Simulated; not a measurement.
# Mo3LaPd2, PBE with spin-orbit coupling: a self-consistent calculation at fixed positions

Program: an electronic-structure code (development build), plane waves with its own PAW datasets. The cell is a known structure type with other elements put in, at an estimated volume. It was generated, and needn't be a real material.

## Input

Lengths are in Å, energies in eV and positions fractional. Keys for the starting density, mixing and convergence are left out.

```yaml
crystal:
  lattice:
    - [5.411365, 0.0, 0.0]
    - [-2.705683, 4.686381, 0.0]
    - [0.0, 0.0, 4.250289]
  atoms:
    - { symbol: Mo, position: [0.5, 0.0, 0.5], spin: 2, spin_axis: [0.0, 0.0, 1.0] }
    - { symbol: Mo, position: [0.5, 0.5, 0.5], spin: 2, spin_axis: [0.0, 0.0, 1.0] }
    - { symbol: Mo, position: [0.0, 0.5, 0.5], spin: 2, spin_axis: [0.0, 0.0, 1.0] }
    - { symbol: La, position: [0.0, 0.0, 0.0] }
    - { symbol: Pd, position: [0.3333, 0.6667, 0.0], spin: 1, spin_axis: [0.0, 0.0, 1.0] }
    - { symbol: Pd, position: [0.6666, 0.3333, 0.0], spin: 1, spin_axis: [0.0, 0.0, 1.0] }
kpoints:
  mp_grid: { grid: [4, 4, 4], shift: [0.0, 0.0, 0.0] }
magnetization:
  noncollinear: true
  spin_orbit: true
scf:
  occupations: { method: gaussian, width: 0.2279 }
hamiltonian:
  pseudopotentials: { kind: paw_fr }
  xc: pbe
basis:
  ecutwfc: 420
```

## Result

- Free energy: -35075.6509 eV per cell, -5845.9418 eV per atom (its zero depends on the PAW datasets)
- Energy extrapolated to zero smearing: -35075.5698 eV per cell
- Valence electrons: 89
- k-points at the start of the run: 30
- Spin: spinor wavefunctions, with every site's spin moment under 0.01 μB

Electrons near each atom are the smooth valence density's integral over a sphere (radii in Å: Mo 1.40, La 1.40, Pd 1.40). The spheres may overlap, only waves up to 11 Å⁻¹ are summed, and the values aren't ionic charges.

| Atom | Electrons |
|---|---|
| Mo 1 | 12.85 |
| Mo 2 | 12.86 |
| Mo 3 | 12.86 |
| La 4 | 8.30 |
| Pd 5 | 17.68 |
| Pd 6 | 17.68 |

Long-wave Fourier components of the smooth valence density, as its integral over the cell times exp(-iG·r), in electrons:

| h k l | d, Å | Re | Im |
|---|---|---|---|
| 0 1 0 | 4.686 | -18.6 | 0.00 |
| 1 -1 0 | 4.686 | -18.6 | 0.00 |
| 1 0 0 | 4.686 | -18.6 | 0.00 |
| 0 0 1 | 4.250 | 4.44 | 0.00 |
| 0 1 1 | 3.148 | 0.38 | 0.00 |
| 0 1 -1 | 3.148 | 0.38 | 0.00 |
| 1 -1 1 | 3.148 | 0.38 | 0.00 |
| 1 -1 -1 | 3.148 | 0.38 | 0.00 |
| 1 0 1 | 3.148 | 0.38 | 0.00 |
| 1 0 -1 | 3.148 | 0.38 | 0.00 |
| 1 1 0 | 2.706 | 17.7 | 0.01 |
| 1 -2 0 | 2.706 | 17.7 | 0.01 |
| 2 -1 0 | 2.706 | 17.7 | 0.01 |
| 0 2 0 | 2.343 | 10.1 | 0.00 |

This state isn't known to be the ground state.
